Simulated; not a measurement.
# CrF6Mg, r2SCANh: a self-consistent calculation at fixed positions

Program: an electronic-structure code (development build), plane waves with its own PAW datasets. The cell is strained, with displaced atoms. It was generated, and needn't be a real material.

## Input

Lengths are in Å, energies in eV and positions fractional. Keys for the starting density, mixing and convergence are left out.

```yaml
crystal:
  lattice:
    - [5.098202, -0.018978, -0.007123]
    - [-2.565537, 4.397975, 0.035449]
    - [0.004827, -2.893968, 4.382231]
  atoms:
    - { symbol: Cr, position: [0.996963, 0.985707, 0.987857] }
    - { symbol: F, position: [0.244385, 0.875915, 0.757897] }
    - { symbol: F, position: [0.872565, 0.103642, 0.746169] }
    - { symbol: F, position: [0.656983, 0.536736, 0.770876] }
    - { symbol: F, position: [0.749804, 0.089444, 0.226435] }
    - { symbol: F, position: [0.150408, 0.917169, 0.248905] }
    - { symbol: F, position: [0.366795, 0.503595, 0.235726] }
    - { symbol: Mg, position: [0.512939, 0.010168, 0.512665] }
kpoints:
  mp_grid: { grid: [3, 3, 2], shift: [0, 0, 0] }
magnetization:
  spin_polarized: false
scf:
  occupations: { method: fermi_dirac }
hamiltonian:
  pseudopotentials: { kind: paw }
  xc: r2scanh
basis:
  ecutwfc: 500
```

## Result

The hybrid ran on the mesh above. Its free energy and density were then corrected to a 4×5×4 mesh, by adding the change that an r2SCAN run showed between the two meshes.

- Free energy: -10171.2007 eV per cell, -1271.4001 eV per atom (its zero depends on the PAW datasets)
- Valence electrons: 66
- k-points at the start of the run: 10
- Spin: not polarised

Electrons near each atom are the smooth valence density's integral over a sphere (radii in Å: Cr 1.40, F 0.96, Mg 1.40). The spheres may overlap, only waves up to 11 Å⁻¹ are summed, and the values aren't ionic charges.

| Atom | Electrons |
|---|---|
| Cr 1 | 14.82 |
| F 2 | 6.77 |
| F 3 | 6.77 |
| F 4 | 6.78 |
| F 5 | 6.77 |
| F 6 | 6.76 |
| F 7 | 6.74 |
| Mg 8 | 9.86 |

Long-wave Fourier components of the smooth valence density, as its integral over the cell times exp(-iG·r), in electrons:

| h k l | d, Å | Re | Im |
|---|---|---|---|
| 0 0 1 | 4.403 | 5.42 | 1.41 |
| 1 -1 0 | 4.206 | 5.15 | 0.61 |
| 1 0 0 | 4.176 | 3.40 | 0.81 |
| 0 1 -1 | 4.146 | 4.36 | 1.03 |
| 0 1 0 | 3.679 | 25.1 | 2.31 |
| 1 -1 1 | 3.659 | 23.9 | -0.89 |
| 1 0 -1 | 3.650 | 23.2 | -1.54 |
| 1 -1 -1 | 2.658 | 9.85 | -0.29 |
| 1 0 1 | 2.646 | 8.70 | 1.74 |
| 0 1 -2 | 2.620 | 10.0 | 0.02 |
| 2 -1 0 | 2.549 | 1.30 | -0.01 |
| 1 -2 1 | 2.546 | 0.10 | -2.94 |
| 1 1 -1 | 2.529 | 2.66 | 0.31 |
| 0 1 1 | 2.278 | -0.65 | 1.45 |

This state isn't known to be the ground state.
